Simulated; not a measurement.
# Se4Br4Sb4, a composed functional: a self-consistent calculation at fixed positions

Program: an electronic-structure code (development build), plane waves with its own PAW datasets. The cell is a known structure type with other elements put in, at an estimated volume. It was generated, and needn't be a real material.

## Input

Lengths are in Å, energies in eV and positions fractional. Keys for the starting density, mixing and convergence are left out.

```yaml
crystal:
  lattice:
    - [8.341307, 0.0, 0.0]
    - [0.0, 9.867155, 0.0]
    - [0.0, 0.0, 4.018068]
  atoms:
    - { symbol: Se, position: [0.825, 0.08, 0.25] }
    - { symbol: Se, position: [0.175, 0.92, 0.75] }
    - { symbol: Se, position: [0.325, 0.42, 0.25] }
    - { symbol: Se, position: [0.675, 0.58, 0.75] }
    - { symbol: Br, position: [0.515, 0.835, 0.25] }
    - { symbol: Br, position: [0.485, 0.165, 0.75] }
    - { symbol: Br, position: [0.015, 0.665, 0.25] }
    - { symbol: Br, position: [0.985, 0.335, 0.75] }
    - { symbol: Sb, position: [0.12, 0.145, 0.25] }
    - { symbol: Sb, position: [0.88, 0.855, 0.75] }
    - { symbol: Sb, position: [0.62, 0.355, 0.25] }
    - { symbol: Sb, position: [0.38, 0.645, 0.75] }
kpoints:
  mp_grid: { grid: [2, 2, 5], shift: [0.5, 0.0, 0.5] }
magnetization:
  spin_polarized: false
scf:
  occupations: { method: cold, width: 0.1267 }
  lower_state_search: "off"
hamiltonian:
  pseudopotentials: { kind: paw }
  xc: { exchange: { rpbe: 0.2, rpw86: 0.8 }, correlation: lyp }
basis:
  ecutwfc: 420
```

## Result

- Free energy: -59329.6446 eV per cell, -4944.1370 eV per atom (its zero depends on the PAW datasets)
- Energy extrapolated to zero smearing: -59329.6446 eV per cell
- Valence electrons: 152
- k-points at the start of the run: 6
- Spin: not polarised

Electrons near each atom are the smooth valence density's integral over a sphere (radii in Å: Se 1.40, Br 1.40, Sb 1.40). The spheres may overlap, only waves up to 11 Å⁻¹ are summed, and the values aren't ionic charges.

| Atom | Electrons |
|---|---|
| Se 1 | 14.99 |
| Se 2 | 14.99 |
| Se 3 | 14.99 |
| Se 4 | 14.99 |
| Br 5 | 6.04 |
| Br 6 | 6.04 |
| Br 7 | 6.04 |
| Br 8 | 6.04 |
| Sb 9 | 12.89 |
| Sb 10 | 12.89 |
| Sb 11 | 12.89 |
| Sb 12 | 12.89 |

Long-wave Fourier components of the smooth valence density, as its integral over the cell times exp(-iG·r), in electrons:

| h k l | d, Å | Re | Im |
|---|---|---|---|
| 1 1 0 | 6.370 | 34.4 | 0.00 |
| 1 -1 0 | 6.370 | 34.4 | 0.00 |
| 0 2 0 | 4.934 | 7.90 | 0.00 |
| 1 2 0 | 4.246 | 8.47 | 0.00 |
| 1 -2 0 | 4.246 | -8.47 | 0.00 |
| 2 0 0 | 4.171 | -10.2 | 0.00 |
| 2 1 0 | 3.842 | -10.7 | 0.00 |
| 2 -1 0 | 3.842 | 10.7 | 0.00 |
| 0 1 1 | 3.721 | -42.3 | 0.00 |
| 0 1 -1 | 3.721 | 42.3 | 0.00 |
| 1 1 1 | 3.398 | 21.0 | 0.00 |
| 1 1 -1 | 3.398 | -21.0 | 0.00 |
| 1 -1 1 | 3.398 | 21.0 | 0.00 |
| 1 -1 -1 | 3.398 | -21.0 | 0.00 |

This state isn't known to be the ground state.
